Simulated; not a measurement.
# Ba5Co2Au4O2, r2SCAN: a self-consistent calculation at fixed positions

Program: an electronic-structure code (development build), plane waves with its own PAW datasets. The cell is a known structure type with other elements put in, at an estimated volume. It was generated, and needn't be a real material.

## Input

Lengths are in Å, energies in eV and positions fractional. Keys for the starting density, mixing and convergence are left out.

```yaml
crystal:
  lattice:
    - [0.0, 4.57952981, 0.0]
    - [8.01387538, -2.2897649, 0.0]
    - [-0.32074122, 2.2897649, -8.37853487]
  atoms:
    - { symbol: Ba, position: [0.02659, 0.3501, 0.29692] }
    - { symbol: Ba, position: [0.97341, 0.6499, 0.70308] }
    - { symbol: Ba, position: [0.2997, 0.94944, 0.35004] }
    - { symbol: Ba, position: [0.7003, 0.05056, 0.64996] }
    - { symbol: Ba, position: [0.0, 0.0, 0.0] }
    - { symbol: Co, position: [0.26114, 0.39981, 0.87753] }
    - { symbol: Co, position: [0.73886, 0.60019, 0.12247] }
    - { symbol: Au, position: [0.36548, 0.72058, 0.98962] }
    - { symbol: Au, position: [0.63452, 0.27942, 0.01038] }
    - { symbol: Au, position: [0.39272, 0.35212, 0.56668] }
    - { symbol: Au, position: [0.60728, 0.64788, 0.43332] }
    - { symbol: O, position: [0.1297, 0.9462, 0.6868] }
    - { symbol: O, position: [0.8703, 0.0538, 0.3132] }
kpoints:
  mp_grid: { grid: [4, 3, 2], shift: [0.5, 0.5, 0.0] }
magnetization:
  spin_polarized: false
scf:
  occupations: { method: fermi_dirac }
  lower_state_search: "off"
hamiltonian:
  pseudopotentials: { kind: paw }
  xc: r2scan
basis:
  ecutwfc: 500
```

## Result

- Free energy: -93881.6560 eV per cell, -7221.6658 eV per atom (its zero depends on the PAW datasets)
- Energy extrapolated to zero smearing: -93881.4278 eV per cell
- Valence electrons: 172
- k-points at the start of the run: 12
- Spin: not polarised

Electrons near each atom are the smooth valence density's integral over a sphere (radii in Å: Ba 1.40, Co 1.39, Au 1.40, O 0.95). The spheres may overlap, only waves up to 11 Å⁻¹ are summed, and the values aren't ionic charges.

| Atom | Electrons |
|---|---|
| Ba 1 | 7.46 |
| Ba 2 | 7.46 |
| Ba 3 | 7.46 |
| Ba 4 | 7.46 |
| Ba 5 | 7.46 |
| Co 6 | 16.26 |
| Co 7 | 16.26 |
| Au 8 | 17.91 |
| Au 9 | 17.91 |
| Au 10 | 17.96 |
| Au 11 | 17.96 |
| O 12 | 5.72 |
| O 13 | 5.72 |

Long-wave Fourier components of the smooth valence density, as its integral over the cell times exp(-iG·r), in electrons:

| h k l | d, Å | Re | Im |
|---|---|---|---|
| 0 0 1 | 8.379 | 15.5 | 0.00 |
| 0 1 0 | 8.008 | -28.4 | 0.00 |
| 0 1 -1 | 5.903 | -19.1 | 0.00 |
| 0 1 1 | 5.681 | 1.87 | 0.00 |
| 1 0 0 | 4.270 | -24.4 | 0.00 |
| 1 -1 1 | 4.270 | -24.4 | 0.00 |
| 1 0 1 | 4.248 | 27.7 | 0.00 |
| 1 -1 0 | 4.248 | 27.7 | 0.00 |
| 0 0 2 | 4.189 | 35.3 | 0.00 |
| 0 2 0 | 4.004 | -7.72 | 0.00 |
| 0 1 -2 | 3.772 | -17.1 | 0.00 |
| 0 2 -1 | 3.668 | 6.79 | 0.00 |
| 0 1 2 | 3.655 | -16.5 | 0.00 |
| 0 2 1 | 3.560 | -35.2 | 0.00 |

This state isn't known to be the ground state.
